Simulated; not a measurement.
# Ni3Mg3Ag3, PBE: a self-consistent calculation at fixed positions

Program: an electronic-structure code (development build), plane waves with its own PAW datasets. The cell is a known structure type with other elements put in, at an estimated volume. It was generated, and needn't be a real material.

## Input

Lengths are in Å, energies in eV and positions fractional. Keys for the starting density, mixing and convergence are left out.

```yaml
crystal:
  lattice:
    - [6.843031, 0.0, 0.0]
    - [-3.421516, 5.92624, 0.0]
    - [0.0, 0.0, 3.760743]
  atoms:
    - { symbol: Ni, position: [0.3333, 0.6667, 0.5] }
    - { symbol: Ni, position: [0.6667, 0.3333, 0.5] }
    - { symbol: Mg, position: [0.2414, 0.0, 0.5] }
    - { symbol: Mg, position: [0.7586, 0.7586, 0.5] }
    - { symbol: Mg, position: [0.0, 0.2414, 0.5] }
    - { symbol: Ni, position: [0.0, 0.0, 0.0] }
    - { symbol: Ag, position: [0.58663, 0.0, 0.0] }
    - { symbol: Ag, position: [0.41337, 0.41337, 0.0] }
    - { symbol: Ag, position: [0.0, 0.58663, 0.0] }
kpoints:
  mp_grid: { grid: [3, 3, 5], shift: [0.0, 0.0, 0.5] }
magnetization:
  spin_polarized: false
scf:
  occupations: { method: fermi_dirac }
  lower_state_search: "off"
hamiltonian:
  pseudopotentials: { kind: paw }
  xc: pbe
basis:
  ecutwfc: 420
```

## Result

- Free energy: -46061.1996 eV per cell, -5117.9111 eV per atom (its zero depends on the PAW datasets)
- Energy extrapolated to zero smearing: -46061.1085 eV per cell
- Valence electrons: 141
- k-points at the start of the run: 12
- Spin: not polarised

Electrons near each atom are the smooth valence density's integral over a sphere (radii in Å: Ni 1.38, Mg 1.40, Ag 1.40). The spheres may overlap, only waves up to 11 Å⁻¹ are summed, and the values aren't ionic charges.

| Atom | Electrons |
|---|---|
| Ni 1 | 17.38 |
| Ni 2 | 17.38 |
| Mg 3 | 9.15 |
| Mg 4 | 9.15 |
| Mg 5 | 9.15 |
| Ni 6 | 17.69 |
| Ag 7 | 17.99 |
| Ag 8 | 17.99 |
| Ag 9 | 17.99 |

Long-wave Fourier components of the smooth valence density, as its integral over the cell times exp(-iG·r), in electrons:

| h k l | d, Å | Re | Im |
|---|---|---|---|
| 0 1 0 | 5.926 | -2.17 | 0.00 |
| 1 0 0 | 5.926 | -2.17 | 0.00 |
| 1 -1 0 | 5.926 | -2.19 | 0.00 |
| 0 0 1 | 3.761 | 5.17 | 0.00 |
| 1 1 0 | 3.421 | 19.6 | 12.3 |
| 2 -1 0 | 3.421 | 19.6 | -12.3 |
| 1 -2 0 | 3.421 | 19.6 | 12.3 |
| 0 1 1 | 3.175 | 10.6 | 0.00 |
| 0 1 -1 | 3.175 | 10.6 | 0.00 |
| 1 0 1 | 3.175 | 10.6 | 0.00 |
| 1 0 -1 | 3.175 | 10.6 | 0.00 |
| 1 -1 1 | 3.175 | 10.6 | 0.00 |
| 1 -1 -1 | 3.175 | 10.6 | 0.00 |
| 0 2 0 | 2.963 | 17.2 | 0.00 |

This state isn't known to be the ground state.
